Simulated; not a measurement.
# BePd, PBE: a self-consistent calculation at fixed positions

Program: an electronic-structure code (development build), plane waves with its own PAW datasets. The cell is strained, with displaced atoms. It was generated, and needn't be a real material.

## Input

Lengths are in Å, energies in eV and positions fractional. Keys for the starting density, mixing and convergence are left out.

```yaml
crystal:
  lattice:
    - [2.723288, 0.037022, 0.014648]
    - [0.037022, 2.763004, -0.082734]
    - [0.014648, -0.082734, 2.763903]
  atoms:
    - { symbol: Be, position: [0.076194, 0.077575, 0.004687] }
    - { symbol: Pd, position: [0.490421, 0.589865, 0.428834] }
kpoints:
  mp_grid: { grid: [7, 6, 6], shift: [0.0, 0.0, 0.0] }
magnetization:
  spin_polarized: false
scf:
  occupations: { method: fermi_dirac }
  lower_state_search: "off"
hamiltonian:
  pseudopotentials: { kind: paw }
  xc: pbe
basis:
  ecutwfc: 420
```

## Result

- Free energy: -7066.3601 eV per cell, -3533.1801 eV per atom (its zero depends on the PAW datasets)
- Energy extrapolated to zero smearing: -7066.3465 eV per cell
- Valence electrons: 20
- k-points at the start of the run: 128
- Spin: not polarised

Electrons near each atom are the smooth valence density's integral over a sphere (radii in Å: Be 1.31, Pd 1.40). The spheres may overlap, only waves up to 11 Å⁻¹ are summed, and the values aren't ionic charges.

| Atom | Electrons |
|---|---|
| Be 1 | 2.65 |
| Pd 2 | 17.79 |

Long-wave Fourier components of the smooth valence density, as its integral over the cell times exp(-iG·r), in electrons:

| h k l | d, Å | Re | Im |
|---|---|---|---|
| 0 0 1 | 2.760 | -9.28 | -4.75 |
| 0 1 0 | 2.759 | -8.73 | 5.58 |
| 1 0 0 | 2.722 | -10.3 | -0.90 |
| 0 1 -1 | 2.013 | 3.99 | -6.29 |
| 1 1 0 | 1.965 | 6.26 | -3.49 |
| 1 0 1 | 1.950 | 6.17 | 3.39 |
| 1 0 -1 | 1.927 | 6.45 | -2.63 |
| 1 -1 0 | 1.912 | 5.56 | 3.99 |
| 0 1 1 | 1.895 | 6.68 | -0.80 |
| 1 1 -1 | 1.627 | -2.99 | 4.18 |
| 1 -1 1 | 1.610 | -2.45 | -4.38 |
| 1 1 1 | 1.575 | -4.78 | 0.33 |
| 1 -1 -1 | 1.536 | -4.47 | -0.79 |
| 0 0 2 | 1.380 | 2.03 | 2.60 |

This state isn't known to be the ground state.
